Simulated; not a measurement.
# Li2Nb2O6, r2SCAN: a self-consistent calculation at fixed positions

Program: an electronic-structure code (development build), plane waves with its own PAW datasets. The cell matches entry 2101178 of the Crystallography Open Database, at 1.000 times its volume per atom.

## Input

Lengths are in Å, energies in eV and positions fractional. Keys for the starting density, mixing and convergence are left out.

```yaml
crystal:
  lattice:
    - [2.64247008, 1.52563273, 4.61621774]
    - [-2.64247008, 1.52563273, 4.61621774]
    - [0.0, -3.05126545, 4.61621774]
  atoms:
    - { symbol: Li, position: [0.25, 0.25, 0.25] }
    - { symbol: Li, position: [0.75, 0.75, 0.75] }
    - { symbol: Nb, position: [0.0, 0.0, 0.0] }
    - { symbol: Nb, position: [0.5, 0.5, 0.5] }
    - { symbol: O, position: [0.1424, 0.3575, 0.75] }
    - { symbol: O, position: [0.75, 0.1424, 0.3575] }
    - { symbol: O, position: [0.3575, 0.75, 0.1424] }
    - { symbol: O, position: [0.8576, 0.6425, 0.25] }
    - { symbol: O, position: [0.25, 0.8576, 0.6425] }
    - { symbol: O, position: [0.6425, 0.25, 0.8576] }
kpoints:
  mp_grid: { grid: [4, 4, 4], shift: [0.0, 0.0, 0.0] }
magnetization:
  spin_polarized: false
scf:
  occupations: { method: fermi_dirac, width: 0.1038 }
  lower_state_search: "off"
hamiltonian:
  pseudopotentials: { kind: paw }
  xc: r2scan
basis:
  ecutwfc: 500
```

## Result

- Free energy: -12960.9325 eV per cell, -1296.0933 eV per atom (its zero depends on the PAW datasets)
- Energy extrapolated to zero smearing: -12960.9325 eV per cell
- Valence electrons: 68
- k-points at the start of the run: 14
- Spin: not polarised

Electrons near each atom are the smooth valence density's integral over a sphere (radii in Å: Li 1.40, Nb 1.40, O 0.95). The spheres may overlap, only waves up to 11 Å⁻¹ are summed, and the values aren't ionic charges.

| Atom | Electrons |
|---|---|
| Li 1 | 2.90 |
| Li 2 | 2.90 |
| Nb 3 | 11.86 |
| Nb 4 | 11.85 |
| O 5 | 5.79 |
| O 6 | 5.79 |
| O 7 | 5.79 |
| O 8 | 5.79 |
| O 9 | 5.79 |
| O 10 | 5.79 |

Long-wave Fourier components of the smooth valence density, as its integral over the cell times exp(-iG·r), in electrons:

| h k l | d, Å | Re | Im |
|---|---|---|---|
| 1 1 1 | 4.616 | 0.02 | 0.00 |
| 0 1 1 | 3.818 | 17.8 | 0.00 |
| 1 0 1 | 3.818 | 17.8 | 0.00 |
| 1 1 0 | 3.818 | 17.8 | 0.00 |
| 1 1 2 | 2.761 | 10.7 | 0.00 |
| 1 2 1 | 2.761 | 10.7 | 0.00 |
| 2 1 1 | 2.761 | 10.7 | 0.00 |
| 1 -1 0 | 2.643 | 3.63 | 0.00 |
| 0 1 -1 | 2.643 | 3.63 | 0.00 |
| 1 0 -1 | 2.643 | 3.63 | 0.00 |
| 2 2 2 | 2.308 | -15.7 | 0.00 |
| 0 1 2 | 2.293 | 16.1 | 0.00 |
| 0 2 1 | 2.293 | -16.1 | 0.00 |
| 1 0 2 | 2.293 | -16.1 | 0.00 |

This state isn't known to be the ground state.
